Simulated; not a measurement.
# Hg3CdLa4, r2SCAN: a self-consistent calculation at fixed positions

Program: an electronic-structure code (development build), plane waves with its own PAW datasets. The cell is a crystal's, with a point defect. It was generated, and needn't be a real material.

## Input

Lengths are in Å, energies in eV and positions fractional. Keys for the starting density, mixing and convergence are left out.

```yaml
crystal:
  lattice:
    - [7.712835, 0.246074, 0.097079]
    - [0.246074, 7.736738, -0.008627]
    - [0.04854, -0.004313, 3.726415]
  atoms:
    - { symbol: Hg, position: [0.964685, 0.007959, 0.09794] }
    - { symbol: Hg, position: [0.00858, 0.49677, 0.97496] }
    - { symbol: Hg, position: [0.520233, 0.007299, 0.022236] }
    - { symbol: Cd, position: [0.516078, 0.50808, 0.050793] }
    - { symbol: La, position: [0.244705, 0.229824, 0.422588] }
    - { symbol: La, position: [0.209632, 0.781489, 0.502432] }
    - { symbol: La, position: [0.769221, 0.256727, 0.514244] }
    - { symbol: La, position: [0.738266, 0.734468, 0.539707] }
kpoints:
  mp_grid: { grid: [3, 3, 5], shift: [0.0, 0.0, 0.0] }
magnetization:
  spin_polarized: false
scf:
  occupations: { method: fermi_dirac, width: 0.0384 }
  lower_state_search: "off"
hamiltonian:
  pseudopotentials: { kind: paw }
  xc: r2scan
basis:
  ecutwfc: 500
```

## Result

- Free energy: -74813.3506 eV per cell, -9351.6688 eV per atom (its zero depends on the PAW datasets)
- Energy extrapolated to zero smearing: -74813.3277 eV per cell
- Valence electrons: 124
- k-points at the start of the run: 23
- Spin: not polarised

Electrons near each atom are the smooth valence density's integral over a sphere (radii in Å: Hg 1.40, Cd 1.40, La 1.40). The spheres may overlap, only waves up to 11 Å⁻¹ are summed, and the values aren't ionic charges.

| Atom | Electrons |
|---|---|
| Hg 1 | 18.85 |
| Hg 2 | 18.74 |
| Hg 3 | 18.72 |
| Cd 4 | 18.84 |
| La 5 | 8.24 |
| La 6 | 8.23 |
| La 7 | 8.28 |
| La 8 | 8.25 |

Long-wave Fourier components of the smooth valence density, as its integral over the cell times exp(-iG·r), in electrons:

| h k l | d, Å | Re | Im |
|---|---|---|---|
| 0 1 0 | 7.725 | 1.50 | -1.35 |
| 1 0 0 | 7.699 | 2.63 | 7.53 |
| 1 1 0 | 5.636 | 0.24 | 0.40 |
| 1 -1 0 | 5.287 | 0.58 | 2.74 |
| 0 2 0 | 3.862 | 38.2 | -3.71 |
| 2 0 0 | 3.850 | 36.3 | -4.71 |
| 0 0 1 | 3.725 | 34.6 | -13.7 |
| 1 2 0 | 3.544 | -0.61 | 7.60 |
| 2 1 0 | 3.537 | 1.30 | 6.32 |
| 1 0 1 | 3.388 | -5.47 | 5.07 |
| 1 -2 0 | 3.368 | -4.14 | 2.43 |
| 2 -1 0 | 3.361 | -6.97 | 6.55 |
| 0 1 -1 | 3.360 | -0.20 | 6.72 |
| 0 1 1 | 3.351 | -6.56 | -8.88 |

This state isn't known to be the ground state.
